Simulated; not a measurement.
# NaS2Cr, PBE: a self-consistent calculation at fixed positions

Program: an electronic-structure code (development build), plane waves with its own PAW datasets. The cell is a known structure type with other elements put in, at an estimated volume. It was generated, and needn't be a real material.

## Input

Lengths are in Å, energies in eV and positions fractional. Keys for the starting density, mixing and convergence are left out.

```yaml
crystal:
  lattice:
    - [3.32042996, 0.0, 0.0]
    - [-1.66021498, 2.87558239, 0.0]
    - [-1.66021498, 0.95852713, 7.72354595]
  atoms:
    - { symbol: Na, position: [0.5, 0.5, 0.5] }
    - { symbol: S, position: [0.264, 0.736, 0.792] }
    - { symbol: S, position: [0.736, 0.264, 0.208] }
    - { symbol: Cr, position: [0.0, 0.0, 0.0], spin: 3, spin_axis: [1.0, 0.0, 0.0] }
kpoints:
  mp_grid: { grid: [6, 6, 3], shift: [0.5, 0.5, 0.5] }
magnetization:
  noncollinear: true
  spin_orbit: false
  spin_spiral: { q: [0.131, 0.453, -0.475] }
scf:
  occupations: { method: fermi_dirac }
hamiltonian:
  pseudopotentials: { kind: paw }
  xc: pbe
basis:
  ecutwfc: 420
```

## Result

- Free energy: -6671.2516 eV per cell, -1667.8129 eV per atom (its zero depends on the PAW datasets)
- Energy extrapolated to zero smearing: -6671.2461 eV per cell
- Valence electrons: 35
- k-points at the start of the run: 54
- Spin: spinor wavefunctions

Electrons near each atom are the smooth valence density's integral over a sphere (radii in Å: Na 1.40, S 1.32, Cr 1.40). The spheres may overlap, only waves up to 11 Å⁻¹ are summed, and the values aren't ionic charges. The spin moments are the program's own, under a smooth weight round each atom that overlaps its neighbours', so an atom can show some of a neighbour's spin and they needn't add up to the total. Each is in the spiral's frame at its atom.

| Atom | Electrons | Spin moment (x, y, z), μB |
|---|---|---|
| Na 1 | 8.26 | -0.01, 0.00, 0.00 |
| S 2 | 5.34 | -0.01, 0.00, 0.00 |
| S 3 | 5.34 | -0.01, 0.00, 0.00 |
| Cr 4 | 13.16 | 2.56, 0.00, 0.00 |

Long-wave Fourier components of the smooth valence density, as its integral over the cell times exp(-iG·r), in electrons:

| h k l | d, Å | Re | Im |
|---|---|---|---|
| 0 0 1 | 7.723 | 7.43 | 0.00 |
| 0 0 2 | 3.862 | 11.4 | 0.00 |
| 0 1 0 | 2.854 | 2.09 | 0.00 |
| 1 0 0 | 2.854 | 2.09 | 0.00 |
| 1 -1 -1 | 2.854 | 2.09 | 0.00 |
| 0 1 1 | 2.791 | 10.8 | 0.00 |
| 1 0 -1 | 2.791 | 10.8 | 0.00 |
| 1 -1 0 | 2.791 | 10.8 | 0.00 |
| 1 0 1 | 2.576 | 18.2 | 0.00 |
| 1 -1 -2 | 2.576 | 18.2 | 0.00 |
| 0 1 -1 | 2.576 | 18.2 | 0.00 |
| 0 0 3 | 2.575 | -0.54 | 0.00 |
| 1 0 -2 | 2.443 | 0.54 | 0.00 |
| 1 -1 1 | 2.443 | 0.54 | 0.00 |

This state isn't known to be the ground state.
